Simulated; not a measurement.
# Ca3TiO, HSE06: a self-consistent calculation at fixed positions

Program: an electronic-structure code (development build), plane waves with its own PAW datasets. The cell is a known structure type with other elements put in, then strained and with its atoms displaced. It was generated, and needn't be a real material.

## Input

Lengths are in Å, energies in eV and positions fractional. Keys for the starting density, mixing and convergence are left out.

```yaml
crystal:
  lattice:
    - [4.585015, -0.051304, 0.0816]
    - [-0.051304, 4.793829, 0.002495]
    - [0.0816, 0.002495, 4.585821]
  atoms:
    - { symbol: Ca, position: [0.492929, 0.982004, 0.009407], spin: 0.0 }
    - { symbol: Ca, position: [0.99294, 0.495178, 0.988494], spin: 0.0 }
    - { symbol: Ca, position: [0.985125, 0.999457, 0.51951], spin: 0.0 }
    - { symbol: Ti, position: [0.500752, 0.484267, 0.501683], spin: 1.0 }
    - { symbol: O, position: [5.4e-05, 0.00221, 0.009165], spin: 0.0 }
kpoints:
  mp_grid: { grid: [4, 4, 4], shift: [0, 0, 0] }
magnetization:
  spin_polarized: true
scf:
  occupations: { method: cold, width: 0.0245 }
hamiltonian:
  pseudopotentials: { kind: paw }
  xc: hse06
basis:
  ecutwfc: 420
```

## Result

- Free energy: -8519.9235 eV per cell, -1703.9847 eV per atom (its zero depends on the PAW datasets)
- Energy extrapolated to zero smearing: -8519.9235 eV per cell
- Valence electrons: 48
- k-points at the start of the run: 36
- Spin: collinear
- Total spin moment of the cell: about 4.8 μB

Electrons near each atom are the smooth valence density's integral over a sphere (radii in Å: Ca 1.40, Ti 1.40, O 0.95). The spheres may overlap, only waves up to 11 Å⁻¹ are summed, and the values aren't ionic charges. The spin moments are the program's own, from other spheres that don't overlap.

| Atom | Electrons | Spin moment, μB |
|---|---|---|
| Ca 1 | 8.66 | 0.10 |
| Ca 2 | 8.60 | 0.12 |
| Ca 3 | 8.66 | 0.10 |
| Ti 4 | 10.76 | 2.36 |
| O 5 | 5.75 | 0.04 |

Long-wave Fourier components of the smooth valence density, as its integral over the cell times exp(-iG·r), in electrons:

| h k l | d, Å | Re | Im |
|---|---|---|---|
| 0 1 0 | 4.793 | 3.39 | -0.38 |
| 0 0 1 | 4.584 | 3.33 | 0.81 |
| 1 0 0 | 4.582 | 3.29 | 0.74 |
| 1 -1 0 | 3.349 | 6.60 | 0.12 |
| 0 1 1 | 3.315 | 6.66 | 0.76 |
| 0 1 -1 | 3.310 | 6.54 | 1.58 |
| 1 0 1 | 3.300 | 6.55 | 0.55 |
| 1 1 0 | 3.276 | 6.62 | -0.16 |
| 1 0 -1 | 3.184 | 6.62 | -1.71 |
| 1 -1 1 | 2.737 | -17.8 | 0.97 |
| 1 1 1 | 2.700 | -17.6 | -1.97 |
| 1 -1 -1 | 2.673 | -17.4 | 0.19 |
| 1 1 -1 | 2.632 | -17.0 | -2.67 |
| 0 2 0 | 2.397 | 23.3 | 2.39 |

This state isn't known to be the ground state. A hybrid can settle in a wrong state on a partly filled d or f shell, so these values are doubtful.
